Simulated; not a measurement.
# ZrGaNi2, PBE: a self-consistent calculation at fixed positions

Program: an electronic-structure code (development build), plane waves with its own PAW datasets. The cell is a crystal's, with a point defect. It was generated, and needn't be a real material.

## Input

Lengths are in Å, energies in eV and positions fractional. Keys for the starting density, mixing and convergence are left out.

```yaml
crystal:
  lattice:
    - [-0.011891, 3.784966, 0.023997]
    - [3.883959, -0.011891, -0.007809]
    - [1.946113, 1.855566, -4.942693]
  atoms:
    - { symbol: Zr, position: [0.985409, 0.021859, 0.00588] }
    - { symbol: Ga, position: [0.362823, 0.357726, 0.220005] }
    - { symbol: Ni, position: [0.747703, 0.225523, 0.505376], spin: 2, spin_axis: [-0.11153, -0.37275, -0.9212] }
    - { symbol: Ni, position: [0.223374, 0.812599, 0.489994], spin: 2, spin_axis: [-0.71703, -0.63378, 0.29016] }
kpoints:
  mp_grid: { grid: [5, 5, 4], shift: [0.0, 0.0, 0.0] }
magnetization:
  noncollinear: true
  spin_orbit: false
scf:
  occupations: { method: fermi_dirac }
hamiltonian:
  pseudopotentials: { kind: paw }
  xc: pbe
basis:
  ecutwfc: 420
```

## Result

- Free energy: -19645.6657 eV per cell, -4911.4164 eV per atom (its zero depends on the PAW datasets)
- Energy extrapolated to zero smearing: -19645.5980 eV per cell
- Valence electrons: 61
- k-points at the start of the run: 51
- Spin: spinor wavefunctions, with every site's spin moment under 0.01 μB

Electrons near each atom are the smooth valence density's integral over a sphere (radii in Å: Zr 1.40, Ga 1.40, Ni 1.38). The spheres may overlap, only waves up to 11 Å⁻¹ are summed, and the values aren't ionic charges.

| Atom | Electrons |
|---|---|
| Zr 1 | 9.83 |
| Ga 2 | 12.62 |
| Ni 3 | 17.55 |
| Ni 4 | 17.69 |

Long-wave Fourier components of the smooth valence density, as the integral over the cell of the density times exp(-iG·r), in electrons:

| h k l | d, Å | Re | Im |
|---|---|---|---|
| 0 0 1 | 4.950 | -21.2 | -11.8 |
| 0 1 1 | 3.621 | -8.47 | 4.08 |
| 0 1 0 | 3.611 | 8.69 | -9.68 |
| 1 0 0 | 3.550 | 2.68 | -6.64 |
| 1 0 1 | 3.521 | -5.34 | 4.83 |
| 1 -1 0 | 2.719 | -10.1 | -4.21 |
| 1 1 1 | 2.702 | -12.4 | 3.14 |
| 0 1 2 | 2.520 | 11.3 | 6.38 |
| 0 1 -1 | 2.510 | 2.17 | -5.52 |
| 1 0 -1 | 2.503 | 8.97 | -5.74 |
| 0 0 2 | 2.475 | 21.3 | -2.53 |
| 1 0 2 | 2.472 | 11.3 | 8.14 |
| 1 -1 -1 | 2.395 | 28.2 | 13.2 |
| 1 1 0 | 2.378 | 26.1 | 6.70 |

This state isn't known to be the ground state.
